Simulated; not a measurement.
# Ga9K3, PBE: a self-consistent calculation at fixed positions

Program: an electronic-structure code (development build), plane waves with its own PAW datasets. The cell is strained, with displaced atoms. It was generated, and needn't be a real material.

## Input

Lengths are in Å, energies in eV and positions fractional. Keys for the starting density, mixing and convergence are left out.

```yaml
crystal:
  lattice:
    - [0.040395, 6.35661, -0.047509]
    - [6.03268, 0.040395, 0.098542]
    - [2.920391, 3.254499, -7.430885]
  atoms:
    - { symbol: Ga, position: [0.402462, 0.691467, 0.204948] }
    - { symbol: Ga, position: [0.298596, 0.581185, 0.797919] }
    - { symbol: Ga, position: [0.387364, 0.086268, 0.214571] }
    - { symbol: Ga, position: [0.863741, 0.635513, 0.792827] }
    - { symbol: Ga, position: [0.237993, 0.459634, 0.509139] }
    - { symbol: Ga, position: [0.529198, 0.809468, 0.463914] }
    - { symbol: Ga, position: [0.224671, 0.021339, 0.569372] }
    - { symbol: Ga, position: [0.021625, 0.771742, 0.43893] }
    - { symbol: K, position: [0.842712, 0.366948, 0.245634] }
    - { symbol: K, position: [0.573654, 0.104297, 0.789623] }
    - { symbol: K, position: [0.948021, 0.9765, 0.036176] }
    - { symbol: Ga, position: [0.448874, 0.456883, 0.028697] }
kpoints:
  mp_grid: { grid: [3, 3, 3], shift: [0.5, 0.0, 0.5] }
magnetization:
  spin_polarized: false
scf:
  occupations: { method: fermi_dirac }
  lower_state_search: "off"
hamiltonian:
  pseudopotentials: { kind: paw }
  xc: pbe
basis:
  ecutwfc: 420
```

## Result

- Free energy: -38660.4738 eV per cell, -3221.7061 eV per atom (its zero depends on the PAW datasets)
- Energy extrapolated to zero smearing: -38660.4365 eV per cell
- Valence electrons: 144
- k-points at the start of the run: 14
- Spin: not polarised

Electrons near each atom are the smooth valence density's integral over a sphere (radii in Å: Ga 1.40, K 1.40). The spheres may overlap, only waves up to 11 Å⁻¹ are summed, and the values aren't ionic charges.

| Atom | Electrons |
|---|---|
| Ga 1 | 12.30 |
| Ga 2 | 11.97 |
| Ga 3 | 12.31 |
| Ga 4 | 11.89 |
| Ga 5 | 12.21 |
| Ga 6 | 12.10 |
| Ga 7 | 12.08 |
| Ga 8 | 12.11 |
| K 9 | 7.85 |
| K 10 | 7.85 |
| K 11 | 7.86 |
| Ga 12 | 12.38 |

Long-wave Fourier components of the smooth valence density, as its integral over the cell times exp(-iG·r), in electrons:

| h k l | d, Å | Re | Im |
|---|---|---|---|
| 0 0 1 | 7.453 | -11.4 | -5.85 |
| 1 0 1 | 5.879 | -14.7 | 27.4 |
| 1 0 0 | 5.814 | -18.0 | -30.9 |
| 0 1 0 | 5.653 | -8.92 | 25.1 |
| 0 1 1 | 5.529 | -14.5 | -23.4 |
| 1 1 1 | 4.404 | 0.62 | 0.72 |
| 1 -1 0 | 4.346 | 0.70 | -0.29 |
| 1 0 2 | 3.944 | -6.25 | -3.25 |
| 0 1 -1 | 3.896 | -7.98 | -4.10 |
| 1 0 -1 | 3.886 | -7.16 | 4.06 |
| 1 1 0 | 3.813 | 2.50 | 8.29 |
| 1 -1 1 | 3.810 | 12.5 | 4.37 |
| 0 1 2 | 3.776 | -10.2 | -6.61 |
| 1 1 2 | 3.771 | -5.16 | 3.58 |

This state isn't known to be the ground state.
